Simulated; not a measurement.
# Ge4Ca8, a composed functional: a self-consistent calculation at fixed positions

Program: an electronic-structure code (development build), plane waves with its own PAW datasets. The cell is strained, with displaced atoms. It was generated, and needn't be a real material.

## Input

Lengths are in Å, energies in eV and positions fractional. Keys for the starting density, mixing and convergence are left out.

```yaml
crystal:
  lattice:
    - [8.274664, 4.783038, -0.000645]
    - [-2.754695, 4.77693, -0.000419]
    - [-0.000147, -0.000715, 7.183715]
  atoms:
    - { symbol: Ge, position: [0.179857, 0.483951, 0.314098] }
    - { symbol: Ge, position: [0.658135, 0.995073, 0.277697] }
    - { symbol: Ge, position: [0.329112, 0.971666, 0.756832] }
    - { symbol: Ge, position: [0.848408, 0.473184, 0.747996] }
    - { symbol: Ca, position: [0.014918, 0.036878, 0.046567] }
    - { symbol: Ca, position: [0.537406, 0.523875, 0.035206] }
    - { symbol: Ca, position: [0.021594, 0.950873, 0.553346] }
    - { symbol: Ca, position: [0.472149, 0.472329, 0.540776] }
    - { symbol: Ca, position: [0.142167, 0.499708, 0.788919] }
    - { symbol: Ca, position: [0.673689, 0.961373, 0.794854] }
    - { symbol: Ca, position: [0.344972, 0.985003, 0.298475] }
    - { symbol: Ca, position: [0.814623, 0.50003, 0.270535] }
kpoints:
  mp_grid: { grid: [2, 3, 3], shift: [0.5, 0.5, 0.0] }
magnetization:
  spin_polarized: false
scf:
  occupations: { method: fermi_dirac, width: 0.0233 }
  lower_state_search: "off"
hamiltonian:
  pseudopotentials: { kind: paw }
  xc: { exchange: { slater: 0.28, rpbe: 0.72 }, correlation: vwn5 }
basis:
  ecutwfc: 420
```

## Result

- Free energy: -31801.7872 eV per cell, -2650.1489 eV per atom (its zero depends on the PAW datasets)
- Energy extrapolated to zero smearing: -31801.7864 eV per cell
- Valence electrons: 136
- k-points at the start of the run: 9
- Spin: not polarised

Electrons near each atom are the smooth valence density's integral over a sphere (radii in Å: Ge 1.40, Ca 1.40). The spheres may overlap, only waves up to 11 Å⁻¹ are summed, and the values aren't ionic charges.

| Atom | Electrons |
|---|---|
| Ge 1 | 12.74 |
| Ge 2 | 12.77 |
| Ge 3 | 12.74 |
| Ge 4 | 12.78 |
| Ca 5 | 8.36 |
| Ca 6 | 8.39 |
| Ca 7 | 8.38 |
| Ca 8 | 8.37 |
| Ca 9 | 8.45 |
| Ca 10 | 8.39 |
| Ca 11 | 8.43 |
| Ca 12 | 8.41 |

Long-wave Fourier components of the smooth valence density, as its integral over the cell times exp(-iG·r), in electrons:

| h k l | d, Å | Re | Im |
|---|---|---|---|
| 1 0 0 | 9.558 | 0.03 | -1.54 |
| 0 0 1 | 7.184 | -6.02 | 1.75 |
| 1 0 -1 | 5.743 | -1.81 | 1.43 |
| 1 0 1 | 5.742 | 1.88 | 12.8 |
| 0 1 0 | 5.514 | -0.62 | 2.35 |
| 2 0 0 | 4.779 | -8.59 | -4.13 |
| 1 1 0 | 4.779 | -9.93 | -5.45 |
| 1 -1 0 | 4.774 | -11.4 | 1.38 |
| 0 1 -1 | 4.375 | 4.77 | 0.24 |
| 0 1 1 | 4.374 | -0.23 | -1.45 |
| 2 0 -1 | 3.979 | 19.7 | -8.67 |
| 1 1 -1 | 3.979 | -12.6 | -9.54 |
| 2 0 1 | 3.979 | -13.3 | -1.33 |
| 1 1 1 | 3.978 | 16.8 | -7.19 |

This state isn't known to be the ground state.
